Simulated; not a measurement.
# Os2O4, r2SCAN +U: a self-consistent calculation at fixed positions

Program: an electronic-structure code (development build), plane waves with its own PAW datasets. The cell is a known structure type with other elements put in, at an estimated volume. It was generated, and needn't be a real material.

## Input

Lengths are in Å, energies in eV and positions fractional. Keys for the starting density, mixing and convergence are left out.

```yaml
crystal:
  lattice:
    - [4.56048779, 0.0, 0.0]
    - [0.0, 4.56048779, 0.0]
    - [0.0, 0.0, 2.9978443]
  atoms:
    - { symbol: Os, position: [0.0, 0.0, 0.0], spin: 4.0 }
    - { symbol: Os, position: [0.5, 0.5, 0.5], spin: 4.0 }
    - { symbol: O, position: [0.304, 0.304, 0.0] }
    - { symbol: O, position: [0.696, 0.696, 0.0] }
    - { symbol: O, position: [0.804, 0.196, 0.5] }
    - { symbol: O, position: [0.196, 0.804, 0.5] }
kpoints:
  mp_grid: { grid: [4, 4, 6], shift: [0.5, 0.5, 0.5] }
magnetization:
  spin_polarized: true
scf:
  occupations: { method: fermi_dirac, width: 0.0345 }
hamiltonian:
  pseudopotentials: { kind: paw }
  xc: r2scan
  hubbard:
    projectors: all-electron-ortho-atomic
    sites: [{ species: Os, l: d, u_eff: 3.33 }]
basis:
  ecutwfc: 500
```

## Result

- Free energy: -25059.8762 eV per cell, -4176.6460 eV per atom (its zero depends on the PAW datasets)
- Energy extrapolated to zero smearing: -25059.8762 eV per cell
- Valence electrons: 56
- k-points at the start of the run: 48 (the crystal's symmetry wasn't imposed)
- Spin: collinear
- Total spin moment of the cell: about 0.0 μB

Electrons near each atom are the smooth valence density's integral over a sphere (radii in Å: Os 1.40, O 0.95). The spheres may overlap, only waves up to 11 Å⁻¹ are summed, and the values aren't ionic charges. The spin moments are the program's own, from other spheres that don't overlap.

| Atom | Electrons | Spin moment, μB |
|---|---|---|
| Os 1 | 15.59 | -0.93 |
| Os 2 | 15.59 | 0.93 |
| O 3 | 5.91 | 0.02 |
| O 4 | 5.91 | 0.02 |
| O 5 | 5.91 | -0.02 |
| O 6 | 5.91 | -0.02 |

Long-wave Fourier components of the smooth valence density, as its integral over the cell times exp(-iG·r), in electrons:

| h k l | d, Å | Re | Im |
|---|---|---|---|
| 1 1 0 | 3.225 | 21.1 | 0.00 |
| 1 -1 0 | 3.225 | 21.1 | 0.00 |
| 0 1 1 | 2.505 | 9.42 | 0.00 |
| 0 1 -1 | 2.505 | 9.42 | 0.00 |
| 1 0 1 | 2.505 | 9.42 | 0.00 |
| 1 0 -1 | 2.505 | 9.42 | 0.00 |
| 0 2 0 | 2.280 | 1.86 | 0.00 |
| 2 0 0 | 2.280 | 1.86 | 0.00 |
| 1 1 1 | 2.196 | -12.0 | 0.00 |
| 1 1 -1 | 2.196 | -12.0 | 0.00 |
| 1 -1 1 | 2.196 | 12.0 | 0.00 |
| 1 -1 -1 | 2.196 | 12.0 | 0.00 |
| 1 2 0 | 2.039 | 7.63 | 0.00 |
| 1 -2 0 | 2.039 | -7.63 | 0.00 |

This state isn't known to be the ground state.
